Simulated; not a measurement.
# CrTe, r2SCAN: a self-consistent calculation at fixed positions

Program: an electronic-structure code (development build), plane waves with its own PAW datasets. The cell is a known structure type with other elements put in, at an estimated volume. It was generated, and needn't be a real material.

## Input

Lengths are in Å, energies in eV and positions fractional. Keys for the starting density, mixing and convergence are left out.

```yaml
crystal:
  lattice:
    - [0.0, 2.93428557, 2.93428557]
    - [2.93428557, 0.0, 2.93428557]
    - [2.93428557, 2.93428557, 0.0]
  atoms:
    - { symbol: Cr, position: [0.0, 0.0, 0.0], spin: 3.0 }
    - { symbol: Te, position: [0.5, 0.5, 0.5] }
kpoints:
  mp_grid: { grid: [5, 5, 5], shift: [0.0, 0.0, 0.0] }
magnetization:
  spin_polarized: true
scf:
  occupations: { method: fermi_dirac }
hamiltonian:
  pseudopotentials: { kind: paw }
  xc: r2scan
basis:
  ecutwfc: 500
```

## Result

- Free energy: -10378.1986 eV per cell, -5189.0993 eV per atom (its zero depends on the PAW datasets)
- Energy extrapolated to zero smearing: -10378.1767 eV per cell
- Valence electrons: 30
- k-points at the start of the run: 10
- Spin: collinear
- Total spin moment of the cell: about 4.0 μB

Electrons near each atom are the smooth valence density's integral over a sphere (radii in Å: Cr 1.40, Te 1.40). The spheres may overlap, only waves up to 11 Å⁻¹ are summed, and the values aren't ionic charges. The spin moments are the program's own, from other spheres that don't overlap.

| Atom | Electrons | Spin moment, μB |
|---|---|---|
| Cr 1 | 12.85 | 3.92 |
| Te 2 | 14.19 | -0.19 |

Long-wave Fourier components of the smooth valence density, as the integral over the cell of the density times exp(-iG·r), in electrons:

| h k l | d, Å | Re | Im |
|---|---|---|---|
| 0 0 1 | 3.388 | -0.32 | 0.00 |
| 0 1 0 | 3.388 | -0.32 | 0.00 |
| 1 0 0 | 3.388 | -0.32 | 0.00 |
| 1 1 1 | 3.388 | -0.32 | 0.00 |
| 0 1 1 | 2.934 | 18.4 | 0.00 |
| 1 0 1 | 2.934 | 18.4 | 0.00 |
| 1 1 0 | 2.934 | 18.4 | 0.00 |
| 0 1 -1 | 2.075 | 13.2 | 0.00 |
| 1 0 -1 | 2.075 | 13.2 | 0.00 |
| 1 1 2 | 2.075 | 13.2 | 0.00 |
| 1 2 1 | 2.075 | 13.2 | 0.00 |
| 1 -1 0 | 2.075 | 13.2 | 0.00 |
| 2 1 1 | 2.075 | 13.2 | 0.00 |
| 0 1 2 | 1.769 | 0.87 | 0.00 |

This state isn't known to be the ground state.
